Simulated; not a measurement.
# In4Zr4Sn4, a composed functional: a self-consistent calculation at fixed positions

Program: an electronic-structure code (development build), plane waves with its own PAW datasets. The cell is a known structure type with other elements put in, at an estimated volume, with no exact symmetry. It was generated, and needn't be a real material.

## Input

Lengths are in Å, energies in eV and positions fractional. Keys for the starting density, mixing and convergence are left out.

```yaml
crystal:
  lattice:
    - [4.45497198, 0.02180299, -0.01456825]
    - [-2.20860443, 3.80643079, -0.00109155]
    - [-0.05973473, -0.03965486, 18.18387074]
  atoms:
    - { symbol: In, position: [0.339159, 0.658306, 0.163203] }
    - { symbol: In, position: [0.689751, 0.350471, 0.66055] }
    - { symbol: In, position: [0.342152, 0.666433, 0.337659] }
    - { symbol: In, position: [0.663957, 0.330095, 0.840534] }
    - { symbol: Zr, position: [0.995448, 0.993227, 0.998585] }
    - { symbol: Zr, position: [0.994753, 0.000996, 0.500642] }
    - { symbol: Sn, position: [0.335861, 0.658671, 0.615052] }
    - { symbol: Sn, position: [0.673177, 0.346338, 0.117869] }
    - { symbol: Sn, position: [0.344935, 0.669063, 0.8851] }
    - { symbol: Sn, position: [0.665814, 0.334701, 0.383231] }
    - { symbol: Zr, position: [0.006619, 0.005756, 0.250213] }
    - { symbol: Zr, position: [0.002136, 0.005337, 0.751001] }
kpoints:
  mp_grid: { grid: [5, 5, 1], shift: [0.5, 0.5, 0.5] }
magnetization:
  spin_polarized: false
scf:
  occupations: { method: cold, width: 0.0592 }
  lower_state_search: "off"
hamiltonian:
  pseudopotentials: { kind: paw }
  xc:
    exchange: { pbe: { weight: 1.0, kappa: 0.685, mu: 0.1352 } }
    correlation: lyp
basis:
  ecutwfc: 420
```

## Result

- Free energy: -62372.4025 eV per cell, -5197.7002 eV per atom (its zero depends on the PAW datasets)
- Energy extrapolated to zero smearing: -62372.4002 eV per cell
- Valence electrons: 156
- k-points at the start of the run: 13
- Spin: not polarised

Electrons near each atom are the smooth valence density's integral over a sphere (radii in Å: In 1.40, Zr 1.40, Sn 1.40). The spheres may overlap, only waves up to 11 Å⁻¹ are summed, and the values aren't ionic charges.

| Atom | Electrons |
|---|---|
| In 1 | 11.79 |
| In 2 | 11.77 |
| In 3 | 11.78 |
| In 4 | 11.77 |
| Zr 5 | 9.77 |
| Zr 6 | 9.77 |
| Sn 7 | 12.43 |
| Sn 8 | 12.42 |
| Sn 9 | 12.43 |
| Sn 10 | 12.42 |
| Zr 11 | 9.99 |
| Zr 12 | 9.96 |

Long-wave Fourier components of the smooth valence density, as its integral over the cell times exp(-iG·r), in electrons:

| h k l | d, Å | Re | Im |
|---|---|---|---|
| 0 0 1 | 18.183 | 0.02 | -0.38 |
| 0 0 2 | 9.092 | -15.6 | 0.39 |
| 0 0 3 | 6.061 | -0.30 | 2.16 |
| 0 0 4 | 4.546 | -32.3 | 0.54 |
| 1 0 0 | 3.864 | -8.06 | 1.63 |
| 1 -1 0 | 3.831 | -5.60 | 1.45 |
| 0 1 0 | 3.817 | -10.1 | 0.22 |
| 1 0 -1 | 3.786 | 3.93 | -1.09 |
| 1 0 1 | 3.774 | -5.18 | 1.09 |
| 1 -1 -1 | 3.752 | -3.25 | 0.03 |
| 1 -1 1 | 3.746 | 4.13 | -1.17 |
| 0 1 -1 | 3.739 | -3.55 | 0.01 |
| 0 1 1 | 3.732 | 4.21 | 0.79 |
| 0 0 5 | 3.637 | 0.26 | 1.15 |

This state isn't known to be the ground state.
